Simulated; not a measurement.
# Ba3MgNb2O9, a composed functional: a self-consistent calculation at fixed positions

Program: an electronic-structure code (development build), plane waves with its own PAW datasets. The cell is strained, with displaced atoms. It was generated, and needn't be a real material.

## Input

Lengths are in Å, energies in eV and positions fractional. Keys for the starting density, mixing and convergence are left out.

```yaml
crystal:
  lattice:
    - [5.954612, 0.168406, 0.107915]
    - [-2.831462, 5.021888, -0.08139]
    - [0.132434, -0.038873, 7.200689]
  atoms:
    - { symbol: Ba, position: [0.339934, 0.679943, 0.661085] }
    - { symbol: Ba, position: [0.687534, 0.395008, 0.343701] }
    - { symbol: Ba, position: [0.998093, 0.0457, 0.011501] }
    - { symbol: Mg, position: [0.012587, 0.993004, 0.487009] }
    - { symbol: Nb, position: [0.309328, 0.659877, 0.167275] }
    - { symbol: Nb, position: [0.653498, 0.343259, 0.831467] }
    - { symbol: O, position: [0.519287, 0.972811, 0.977493] }
    - { symbol: O, position: [0.999556, 0.519906, 0.001681] }
    - { symbol: O, position: [0.489972, 0.502556, 0.973138] }
    - { symbol: O, position: [0.179229, 0.321274, 0.329431] }
    - { symbol: O, position: [0.661106, 0.844338, 0.326992] }
    - { symbol: O, position: [0.190222, 0.830772, 0.30496] }
    - { symbol: O, position: [0.300452, 0.175894, 0.694442] }
    - { symbol: O, position: [0.848774, 0.627382, 0.668276] }
    - { symbol: O, position: [0.835657, 0.183186, 0.649812] }
kpoints:
  mp_grid: { grid: [4, 4, 3], shift: [0.0, 0.0, 0.0] }
magnetization:
  spin_polarized: false
scf:
  occupations: { method: methfessel_paxton, width: 0.0461 }
  lower_state_search: "off"
hamiltonian:
  pseudopotentials: { kind: paw }
  xc: { exchange: r2scan, correlation: pbesol }
basis:
  ecutwfc: 500
```

## Result

- Free energy: -34144.8792 eV per cell, -2276.3253 eV per atom (its zero depends on the PAW datasets)
- Energy extrapolated to zero smearing: -34144.8792 eV per cell
- Valence electrons: 120
- k-points at the start of the run: 26
- Spin: not polarised

Electrons near each atom are the smooth valence density's integral over a sphere (radii in Å: Ba 1.40, Mg 1.40, Nb 1.40, O 0.95). The spheres may overlap, only waves up to 11 Å⁻¹ are summed, and the values aren't ionic charges.

| Atom | Electrons |
|---|---|
| Ba 1 | 7.37 |
| Ba 2 | 7.39 |
| Ba 3 | 7.40 |
| Mg 4 | 9.33 |
| Nb 5 | 11.94 |
| Nb 6 | 11.69 |
| O 7 | 5.72 |
| O 8 | 5.74 |
| O 9 | 5.83 |
| O 10 | 5.71 |
| O 11 | 5.68 |
| O 12 | 5.90 |
| O 13 | 5.68 |
| O 14 | 5.76 |
| O 15 | 5.68 |

Long-wave Fourier components of the smooth valence density, as its integral over the cell times exp(-iG·r), in electrons:

| h k l | d, Å | Re | Im |
|---|---|---|---|
| 0 0 1 | 7.197 | 2.68 | 0.22 |
| 1 0 0 | 5.268 | 0.14 | -2.18 |
| 0 1 0 | 5.100 | -5.01 | 0.52 |
| 1 -1 0 | 5.013 | -1.18 | 0.76 |
| 1 0 1 | 4.306 | -24.7 | -4.25 |
| 1 0 -1 | 4.199 | 0.89 | 1.88 |
| 1 -1 1 | 4.187 | 2.35 | 1.89 |
| 0 1 -1 | 4.185 | -25.2 | 2.31 |
| 0 1 1 | 4.137 | 4.18 | -1.39 |
| 1 -1 -1 | 4.043 | -24.2 | 2.34 |
| 0 0 2 | 3.598 | -2.77 | 2.73 |
| 1 1 0 | 3.027 | 16.2 | -3.75 |
| 1 0 2 | 3.009 | 0.48 | -2.25 |
| 1 -1 2 | 2.976 | 16.1 | 8.69 |

This state isn't known to be the ground state.
